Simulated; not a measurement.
# K2H8Ag2, a composed functional: a self-consistent calculation at fixed positions

Program: an electronic-structure code (development build), plane waves with its own PAW datasets. The cell is a known structure type with other elements put in, at an estimated volume, with no exact symmetry. It was generated, and needn't be a real material.

## Input

Lengths are in Å, energies in eV and positions fractional. Keys for the starting density, mixing and convergence are left out.

```yaml
crystal:
  lattice:
    - [5.09907118, 0.0627803, 0.00988492]
    - [-1.40759722, 6.56804917, -0.08497727]
    - [-0.02587324, -1.65664218, 5.06871263]
  atoms:
    - { symbol: K, position: [0.181788, 0.786709, 0.439241] }
    - { symbol: K, position: [0.801347, 0.166586, 0.508005] }
    - { symbol: H, position: [0.086531, 0.08764, 0.063694] }
    - { symbol: H, position: [0.940922, 0.898673, 0.943347] }
    - { symbol: H, position: [0.296191, 0.248778, 0.726848] }
    - { symbol: H, position: [0.698792, 0.763619, 0.285055] }
    - { symbol: H, position: [0.530734, 0.215793, 0.110129] }
    - { symbol: H, position: [0.453291, 0.77259, 0.900266] }
    - { symbol: H, position: [0.192978, 0.448415, 0.125739] }
    - { symbol: H, position: [0.765265, 0.518454, 0.872665] }
    - { symbol: Ag, position: [0.2256, 0.224468, 0.018638] }
    - { symbol: Ag, position: [0.726185, 0.746778, 0.958767] }
kpoints:
  mp_grid: { grid: [4, 3, 4], shift: [0.5, 0.0, 0.5] }
magnetization:
  spin_polarized: false
scf:
  occupations: { method: fermi_dirac }
  lower_state_search: "off"
hamiltonian:
  pseudopotentials: { kind: paw }
  xc: { exchange: { slater: 0.81, pbe: 0.19 }, correlation: lda }
basis:
  ecutwfc: 420
```

## Result

- Free energy: -18118.2189 eV per cell, -1509.8516 eV per atom (its zero depends on the PAW datasets)
- Energy extrapolated to zero smearing: -18118.1478 eV per cell
- Valence electrons: 64
- k-points at the start of the run: 24
- Spin: not polarised

Electrons near each atom are the smooth valence density's integral over a sphere (radii in Å: K 1.40, H 0.66, Ag 1.40). The spheres may overlap, only waves up to 11 Å⁻¹ are summed, and the values aren't ionic charges.

| Atom | Electrons |
|---|---|
| K 1 | 7.85 |
| K 2 | 7.86 |
| H 3 | 1.42 |
| H 4 | 0.87 |
| H 5 | 0.65 |
| H 6 | 0.63 |
| H 7 | 0.62 |
| H 8 | 0.72 |
| H 9 | 0.73 |
| H 10 | 0.70 |
| Ag 11 | 19.00 |
| Ag 12 | 18.87 |

Long-wave Fourier components of the smooth valence density, as its integral over the cell times exp(-iG·r), in electrons:

| h k l | d, Å | Re | Im |
|---|---|---|---|
| 0 1 0 | 6.234 | 7.94 | 0.90 |
| 0 0 1 | 5.048 | 22.1 | -0.06 |
| 1 0 0 | 4.985 | 4.75 | 0.12 |
| 0 1 -1 | 4.741 | 0.78 | 0.44 |
| 1 -1 0 | 4.367 | 23.7 | 2.65 |
| 1 0 -1 | 3.686 | 3.51 | 0.54 |
| 1 -1 1 | 3.602 | 34.7 | 3.89 |
| 1 1 0 | 3.546 | -17.1 | -4.52 |
| 1 0 1 | 3.422 | -10.2 | -2.70 |
| 0 1 1 | 3.420 | -4.51 | -1.28 |
| 1 1 -1 | 3.290 | -36.4 | -5.21 |
| 0 2 -1 | 3.144 | -17.6 | -1.84 |
| 0 2 0 | 3.117 | -33.3 | -6.44 |
| 1 -1 -1 | 3.067 | 33.3 | -2.68 |

This state isn't known to be the ground state.
